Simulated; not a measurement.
# GeS4SrLi2, r2SCAN with spin-orbit coupling: a self-consistent calculation at fixed positions

Program: an electronic-structure code (development build), plane waves with its own PAW datasets. The cell matches entry 1550651 of the Crystallography Open Database, at 0.972 times its volume per atom.

## Input

Lengths are in Å, energies in eV and positions fractional. Keys for the starting density, mixing and convergence are left out.

```yaml
crystal:
  lattice:
    - [-3.23983, 3.23983, 3.838569]
    - [3.23983, -3.23983, 3.838569]
    - [3.23983, 3.23983, -3.838569]
  atoms:
    - { symbol: Ge, position: [0.5, 0.5, 0.0] }
    - { symbol: S, position: [0.14205, 0.53335, 0.0] }
    - { symbol: S, position: [0.46665, 0.46665, 0.6087] }
    - { symbol: S, position: [0.53335, 0.14205, 0.0] }
    - { symbol: S, position: [0.85795, 0.85795, 0.3913] }
    - { symbol: Sr, position: [0.0, 0.0, 0.0] }
    - { symbol: Li, position: [0.75, 0.25, 0.5] }
    - { symbol: Li, position: [0.25, 0.75, 0.5] }
kpoints:
  mp_grid: { grid: [4, 4, 4], shift: [0.5, 0.5, 0.5] }
magnetization:
  noncollinear: true
  spin_orbit: true
scf:
  occupations: { method: fermi_dirac }
hamiltonian:
  pseudopotentials: { kind: paw_fr }
  xc: r2scan
basis:
  ecutwfc: 500
```

## Result

- Free energy: -11894.7152 eV per cell, -1486.8394 eV per atom (its zero depends on the PAW datasets)
- Energy extrapolated to zero smearing: -11894.7152 eV per cell
- Valence electrons: 54
- k-points at the start of the run: 64 (the crystal's symmetry wasn't imposed)
- Spin: spinor wavefunctions, with every site's spin moment under 0.01 μB

Electrons near each atom are the smooth valence density's integral over a sphere (radii in Å: Ge 1.40, S 1.32, Sr 1.40, Li 1.40). The spheres may overlap, only waves up to 11 Å⁻¹ are summed, and the values aren't ionic charges.

| Atom | Electrons |
|---|---|
| Ge 1 | 13.55 |
| S 2 | 5.48 |
| S 3 | 5.48 |
| S 4 | 5.48 |
| S 5 | 5.48 |
| Sr 6 | 7.99 |
| Li 7 | 2.87 |
| Li 8 | 2.87 |

Long-wave Fourier components of the smooth valence density, as its integral over the cell times exp(-iG·r), in electrons:

| h k l | d, Å | Re | Im |
|---|---|---|---|
| 1 0 -1 | 4.952 | -7.89 | 0.00 |
| 0 1 0 | 4.952 | -7.89 | 0.00 |
| 0 1 -1 | 4.952 | -7.89 | 0.00 |
| 1 0 0 | 4.952 | -7.89 | 0.00 |
| 0 0 1 | 4.582 | 15.6 | 0.00 |
| 1 -1 0 | 4.582 | 15.6 | 0.00 |
| 1 1 -1 | 3.839 | 5.69 | 0.00 |
| 1 -1 1 | 3.240 | 9.40 | 0.00 |
| 1 -1 -1 | 3.240 | 9.40 | 0.00 |
| 2 0 -1 | 2.942 | 17.2 | -8.28 |
| 0 2 -1 | 2.942 | 17.2 | -8.28 |
| 1 1 0 | 2.942 | 17.2 | 8.28 |
| 1 1 -2 | 2.942 | 17.2 | 8.28 |
| 0 1 1 | 2.711 | -3.74 | -4.59 |

This state isn't known to be the ground state.
